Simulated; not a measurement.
# BeK3As2Cs, r2SCAN: a self-consistent calculation at fixed positions

Program: an electronic-structure code (development build), plane waves with its own PAW datasets. The cell is a crystal's, with a point defect. It was generated, and needn't be a real material.

## Input

Lengths are in Å, energies in eV and positions fractional. Keys for the starting density, mixing and convergence are left out.

```yaml
crystal:
  lattice:
    - [2.996274, 5.223011, 0.088677]
    - [-2.92128, 5.179713, 0.027775]
    - [0.067201, -3.365786, 8.701906]
  atoms:
    - { symbol: Be, position: [0.002117, 0.98108, 0.993059] }
    - { symbol: K, position: [0.42309, 0.337636, 0.135543] }
    - { symbol: K, position: [0.635981, 0.603886, 0.867594] }
    - { symbol: As, position: [0.051364, 0.052604, 0.259729] }
    - { symbol: As, position: [0.840875, 0.926824, 0.72757] }
    - { symbol: Cs, position: [0.20685, 0.224947, 0.588436] }
    - { symbol: K, position: [0.819642, 0.787436, 0.366166] }
kpoints:
  mp_grid: { grid: [4, 4, 2], shift: [0.0, 0.0, 0.5] }
magnetization:
  spin_polarized: false
scf:
  occupations: { method: fermi_dirac }
  lower_state_search: "off"
hamiltonian:
  pseudopotentials: { kind: paw }
  xc: r2scan
basis:
  ecutwfc: 500
```

## Result

- Free energy: -20138.0985 eV per cell, -2876.8712 eV per atom (its zero depends on the PAW datasets)
- Energy extrapolated to zero smearing: -20138.0981 eV per cell
- Valence electrons: 68
- k-points at the start of the run: 16
- Spin: not polarised

Electrons near each atom are the smooth valence density's integral over a sphere (radii in Å: Be 1.31, K 1.40, As 1.40, Cs 1.40). The spheres may overlap, only waves up to 11 Å⁻¹ are summed, and the values aren't ionic charges.

| Atom | Electrons |
|---|---|
| Be 1 | 1.49 |
| K 2 | 7.82 |
| K 3 | 7.81 |
| As 4 | 14.05 |
| As 5 | 13.98 |
| Cs 6 | 6.74 |
| K 7 | 7.85 |

Long-wave Fourier components of the smooth valence density, as its integral over the cell times exp(-iG·r), in electrons:

| h k l | d, Å | Re | Im |
|---|---|---|---|
| 0 0 1 | 8.738 | -2.31 | -2.10 |
| 1 0 0 | 5.104 | 14.7 | 9.56 |
| 1 1 -1 | 5.079 | 15.2 | 5.61 |
| 0 1 0 | 5.011 | 18.7 | 1.01 |
| 1 1 0 | 4.871 | 3.31 | 7.03 |
| 0 1 -1 | 4.773 | 0.41 | 1.55 |
| 1 0 -1 | 4.765 | 2.80 | 5.94 |
| 0 0 2 | 4.369 | -23.4 | 0.01 |
| 1 0 1 | 4.120 | -23.0 | -4.89 |
| 1 1 -2 | 4.029 | -22.3 | -5.47 |
| 0 1 1 | 4.017 | -17.3 | -3.99 |
| 1 1 1 | 3.734 | 1.20 | -8.51 |
| 0 1 -2 | 3.672 | -2.70 | -0.93 |
| 1 0 -2 | 3.630 | -1.72 | -10.3 |

This state isn't known to be the ground state.
